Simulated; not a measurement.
# Fe2Rh4S8, a composed functional: a self-consistent calculation at fixed positions

Program: an electronic-structure code (development build), plane waves with its own PAW datasets. The cell is a known structure type with other elements put in, then strained and with its atoms displaced. It was generated, and needn't be a real material.

## Input

Lengths are in Å, energies in eV and positions fractional. Keys for the starting density, mixing and convergence are left out.

```yaml
crystal:
  lattice:
    - [-0.024026, 4.964792, 5.15283]
    - [4.938552, -0.003419, 5.132223]
    - [4.800413, 4.806047, 0.134719]
  atoms:
    - { symbol: Fe, position: [0.129374, 0.122017, 0.108543] }
    - { symbol: Fe, position: [0.87287, 0.870615, 0.889665] }
    - { symbol: Rh, position: [0.511715, 0.507407, 0.506715] }
    - { symbol: Rh, position: [0.000123, 0.495805, 0.498045] }
    - { symbol: Rh, position: [0.507465, 0.491779, 0.984439] }
    - { symbol: Rh, position: [0.502468, 0.997797, 0.489692] }
    - { symbol: S, position: [0.286395, 0.263795, 0.255532] }
    - { symbol: S, position: [0.262413, 0.753179, 0.734585] }
    - { symbol: S, position: [0.259364, 0.253874, 0.732241] }
    - { symbol: S, position: [0.741278, 0.261488, 0.747596] }
    - { symbol: S, position: [0.72288, 0.238677, 0.28764] }
    - { symbol: S, position: [0.761743, 0.744168, 0.730912] }
    - { symbol: S, position: [0.237176, 0.714326, 0.252488] }
    - { symbol: S, position: [0.733023, 0.756849, 0.266679] }
kpoints:
  mp_grid: { grid: [3, 3, 3], shift: [0.0, 0.5, 0.0] }
magnetization:
  spin_polarized: false
scf:
  occupations: { method: fermi_dirac }
  lower_state_search: "off"
hamiltonian:
  pseudopotentials: { kind: paw }
  xc: { exchange: r2scan, correlation: pbesol }
basis:
  ecutwfc: 500
```

## Result

- Free energy: -41946.1960 eV per cell, -2996.1569 eV per atom (its zero depends on the PAW datasets)
- Energy extrapolated to zero smearing: -41946.0364 eV per cell
- Valence electrons: 148
- k-points at the start of the run: 14
- Spin: not polarised

Electrons near each atom are the smooth valence density's integral over a sphere (radii in Å: Fe 1.40, Rh 1.40, S 1.32). The spheres may overlap, only waves up to 11 Å⁻¹ are summed, and the values aren't ionic charges.

| Atom | Electrons |
|---|---|
| Fe 1 | 15.64 |
| Fe 2 | 15.98 |
| Rh 3 | 16.41 |
| Rh 4 | 16.48 |
| Rh 5 | 16.45 |
| Rh 6 | 16.62 |
| S 7 | 5.64 |
| S 8 | 5.53 |
| S 9 | 5.55 |
| S 10 | 5.60 |
| S 11 | 5.44 |
| S 12 | 5.47 |
| S 13 | 5.46 |
| S 14 | 5.69 |

Long-wave Fourier components of the smooth valence density, as its integral over the cell times exp(-iG·r), in electrons:

| h k l | d, Å | Re | Im |
|---|---|---|---|
| 1 0 0 | 5.789 | -12.2 | 1.93 |
| 0 1 0 | 5.758 | -10.7 | 0.16 |
| 1 1 1 | 5.745 | 14.6 | 4.84 |
| 0 0 1 | 5.544 | -10.6 | 1.16 |
| 1 1 0 | 5.072 | -0.89 | 1.57 |
| 1 0 1 | 4.883 | 2.22 | -1.39 |
| 0 1 1 | 4.878 | 2.75 | -3.17 |
| 2 1 1 | 3.575 | -25.4 | -7.05 |
| 1 2 1 | 3.558 | -25.5 | -4.91 |
| 1 -1 0 | 3.511 | 24.5 | -2.08 |
| 1 0 -1 | 3.475 | 24.7 | -1.42 |
| 0 1 -1 | 3.463 | 24.4 | 1.58 |
| 1 1 2 | 3.394 | -24.4 | -3.90 |
| 2 2 1 | 3.075 | -37.6 | 3.28 |

This state isn't known to be the ground state.
